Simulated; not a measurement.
# Zr4O4Se4, BLYP: a self-consistent calculation at fixed positions

Program: an electronic-structure code (development build), plane waves with its own PAW datasets. The cell is a known structure type with other elements put in, at an estimated volume. It was generated, and needn't be a real material.

## Input

Lengths are in Å, energies in eV and positions fractional. Keys for the starting density, mixing and convergence are left out.

```yaml
crystal:
  lattice:
    - [5.81539, 0.0, 0.0]
    - [0.0, 5.81539, 0.0]
    - [0.0, 0.0, 5.81539]
  atoms:
    - { symbol: Zr, position: [0.307, 0.307, 0.307] }
    - { symbol: Zr, position: [0.193, 0.693, 0.807] }
    - { symbol: Zr, position: [0.807, 0.193, 0.693] }
    - { symbol: Zr, position: [0.693, 0.807, 0.193] }
    - { symbol: O, position: [0.928, 0.928, 0.928] }
    - { symbol: O, position: [0.572, 0.072, 0.428] }
    - { symbol: O, position: [0.428, 0.572, 0.072] }
    - { symbol: O, position: [0.072, 0.428, 0.572] }
    - { symbol: Se, position: [0.572, 0.572, 0.572] }
    - { symbol: Se, position: [0.928, 0.428, 0.072] }
    - { symbol: Se, position: [0.072, 0.928, 0.428] }
    - { symbol: Se, position: [0.428, 0.072, 0.928] }
kpoints:
  mp_grid: { grid: [3, 3, 3], shift: [0.0, 0.0, 0.0] }
magnetization:
  spin_polarized: false
scf:
  occupations: { method: fermi_dirac, width: 0.016 }
  lower_state_search: "off"
hamiltonian:
  pseudopotentials: { kind: paw }
  xc: blyp
basis:
  ecutwfc: 420
```

## Result

- Free energy: -41001.3789 eV per cell, -3416.7816 eV per atom (its zero depends on the PAW datasets)
- Energy extrapolated to zero smearing: -41001.3789 eV per cell
- Valence electrons: 136
- k-points at the start of the run: 4
- Spin: not polarised

Electrons near each atom are the smooth valence density's integral over a sphere (radii in Å: Zr 1.40, O 0.95, Se 1.40). The spheres may overlap, only waves up to 11 Å⁻¹ are summed, and the values aren't ionic charges.

| Atom | Electrons |
|---|---|
| Zr 1 | 10.08 |
| Zr 2 | 10.08 |
| Zr 3 | 10.08 |
| Zr 4 | 10.08 |
| O 5 | 5.71 |
| O 6 | 5.71 |
| O 7 | 5.71 |
| O 8 | 5.71 |
| Se 9 | 15.36 |
| Se 10 | 15.36 |
| Se 11 | 15.36 |
| Se 12 | 15.36 |

Long-wave Fourier components of the smooth valence density, as its integral over the cell times exp(-iG·r), in electrons:

| h k l | d, Å | Re | Im |
|---|---|---|---|
| 0 1 1 | 4.112 | 0.00 | -1.89 |
| 0 1 -1 | 4.112 | 0.00 | -1.89 |
| 1 0 1 | 4.112 | 0.00 | -1.89 |
| 1 0 -1 | 4.112 | 0.00 | 1.89 |
| 1 1 0 | 4.112 | 0.00 | -1.89 |
| 1 -1 0 | 4.112 | 0.00 | -1.89 |
| 1 1 1 | 3.357 | -21.4 | 16.2 |
| 1 1 -1 | 3.357 | -21.4 | -16.2 |
| 1 -1 1 | 3.357 | -21.4 | -16.2 |
| 1 -1 -1 | 3.357 | -21.4 | 16.2 |
| 0 0 2 | 2.908 | 20.6 | 0.00 |
| 0 2 0 | 2.908 | 20.6 | 0.00 |
| 2 0 0 | 2.908 | 20.6 | 0.00 |
| 0 1 2 | 2.601 | 0.00 | 35.0 |

This state isn't known to be the ground state.
